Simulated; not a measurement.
# SbIn, a composed functional: a self-consistent calculation at fixed positions

Program: an electronic-structure code (development build), plane waves with its own PAW datasets. The cell is a known structure type with other elements put in, then strained and with its atoms displaced. It was generated, and needn't be a real material.

## Input

Lengths are in Å, energies in eV and positions fractional. Keys for the starting density, mixing and convergence are left out.

```yaml
crystal:
  lattice:
    - [-0.053972, 3.208369, 3.149812]
    - [3.313874, -0.015172, 3.111013]
    - [3.323089, 3.178784, -0.024387]
  atoms:
    - { symbol: Sb, position: [0.294646, 0.304787, 0.211348] }
    - { symbol: In, position: [0.942234, 0.07937, 0.003235] }
kpoints:
  mp_grid: { grid: [5, 5, 5], shift: [0.0, 0.5, 0.5] }
magnetization:
  spin_polarized: false
scf:
  occupations: { method: fermi_dirac }
  lower_state_search: "off"
hamiltonian:
  pseudopotentials: { kind: paw }
  xc: { exchange: pbe, correlation: lyp }
basis:
  ecutwfc: 420
```

## Result

- Free energy: -12074.5439 eV per cell, -6037.2720 eV per atom (its zero depends on the PAW datasets)
- Energy extrapolated to zero smearing: -12074.5423 eV per cell
- Valence electrons: 28
- k-points at the start of the run: 63
- Spin: not polarised

Electrons near each atom are the smooth valence density's integral over a sphere (radii in Å: Sb 1.40, In 1.40). The spheres may overlap, only waves up to 11 Å⁻¹ are summed, and the values aren't ionic charges.

| Atom | Electrons |
|---|---|
| Sb 1 | 13.29 |
| In 2 | 11.59 |

Long-wave Fourier components of the smooth valence density, as its integral over the cell times exp(-iG·r), in electrons:

| h k l | d, Å | Re | Im |
|---|---|---|---|
| 1 0 0 | 3.772 | 5.48 | -7.02 |
| 0 0 1 | 3.727 | 11.4 | -10.3 |
| 0 1 0 | 3.712 | 4.28 | -14.0 |
| 1 1 1 | 3.691 | 12.6 | 8.25 |
| 0 1 1 | 3.345 | -2.50 | -3.10 |
| 1 0 1 | 3.201 | -1.86 | 3.02 |
| 1 1 0 | 3.142 | 0.28 | 4.33 |
| 1 -1 0 | 2.329 | 10.7 | 4.85 |
| 1 0 -1 | 2.313 | 11.3 | -1.26 |
| 1 1 2 | 2.297 | 12.4 | -1.96 |
| 1 2 1 | 2.268 | 9.52 | -7.91 |
| 2 1 1 | 2.247 | 10.6 | -2.93 |
| 0 1 -1 | 2.237 | 10.4 | -6.23 |
| 1 -1 -1 | 2.016 | 4.03 | 9.46 |

This state isn't known to be the ground state.
